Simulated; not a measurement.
# Ti2Gd2Si2Cr4P2, PBE: a self-consistent calculation at fixed positions

Program: an electronic-structure code (development build), plane waves with its own PAW datasets. The cell is a stack of two films. It was generated, and needn't be a real material.

## Input

Lengths are in Å, energies in eV and positions fractional. Keys for the starting density, mixing and convergence are left out.

```yaml
crystal:
  lattice:
    - [3.783237, 0.052584, 0.014489]
    - [0.052584, 3.842213, -0.000228]
    - [0.055419, -0.000873, 14.015771]
  atoms:
    - { symbol: Ti, position: [0.87004, 0.296948, 0.076271] }
    - { symbol: Ti, position: [0.39126, 0.812459, 0.075895] }
    - { symbol: Gd, position: [0.390413, 0.268778, 0.473595] }
    - { symbol: Gd, position: [0.873615, 0.768709, 0.288483] }
    - { symbol: Si, position: [0.41805, 0.27973, 0.224828] }
    - { symbol: Si, position: [0.880902, 0.782271, 0.531419] }
    - { symbol: Cr, position: [0.715418, 0.920489, 0.93422] }
    - { symbol: Cr, position: [0.211616, 0.404464, 0.936821] }
    - { symbol: Cr, position: [0.198696, 0.935738, 0.813377] }
    - { symbol: Cr, position: [0.709324, 0.410161, 0.691889] }
    - { symbol: P, position: [0.226751, 0.949412, 0.665055] }
    - { symbol: P, position: [0.715188, 0.42272, 0.836654] }
kpoints:
  mp_grid: { grid: [5, 5, 2], shift: [0.0, 0.0, 0.0] }
magnetization:
  spin_polarized: false
scf:
  occupations: { method: fermi_dirac }
  lower_state_search: "off"
hamiltonian:
  pseudopotentials: { kind: paw }
  xc: pbe
basis:
  ecutwfc: 420
```

## Result

- Free energy: -39943.9211 eV per cell, -3328.6601 eV per atom (its zero depends on the PAW datasets)
- Energy extrapolated to zero smearing: -39942.9343 eV per cell
- Valence electrons: 134
- k-points at the start of the run: 26
- Spin: not polarised

Electrons near each atom are the smooth valence density's integral over a sphere (radii in Å: Ti 1.40, Gd 1.40, Si 1.40, Cr 1.40, P 1.39). The spheres may overlap, only waves up to 11 Å⁻¹ are summed, and the values aren't ionic charges.

| Atom | Electrons |
|---|---|
| Ti 1 | 11.18 |
| Ti 2 | 11.14 |
| Gd 3 | 15.98 |
| Gd 4 | 15.96 |
| Si 5 | 3.46 |
| Si 6 | 3.43 |
| Cr 7 | 13.94 |
| Cr 8 | 13.89 |
| Cr 9 | 13.77 |
| Cr 10 | 13.50 |
| P 11 | 4.84 |
| P 12 | 5.41 |

Long-wave Fourier components of the smooth valence density, as its integral over the cell times exp(-iG·r), in electrons:

| h k l | d, Å | Re | Im |
|---|---|---|---|
| 0 0 1 | 14.015 | 21.9 | 10.9 |
| 0 0 2 | 7.008 | 8.58 | 12.1 |
| 0 0 3 | 4.672 | 4.06 | 1.11 |
| 0 1 0 | 3.841 | 2.42 | -3.25 |
| 1 0 0 | 3.782 | -1.24 | 2.39 |
| 0 1 -1 | 3.705 | -3.30 | 8.66 |
| 0 1 1 | 3.704 | 16.2 | 8.72 |
| 1 0 1 | 3.659 | 13.2 | -4.14 |
| 1 0 -1 | 3.644 | 1.03 | 4.15 |
| 0 0 4 | 3.504 | 10.8 | 2.50 |
| 0 1 -2 | 3.369 | 4.61 | -26.6 |
| 0 1 2 | 3.368 | -7.71 | -8.80 |
| 1 0 2 | 3.339 | -5.10 | -8.04 |
| 1 0 -2 | 3.317 | -22.4 | -17.6 |

This state isn't known to be the ground state.
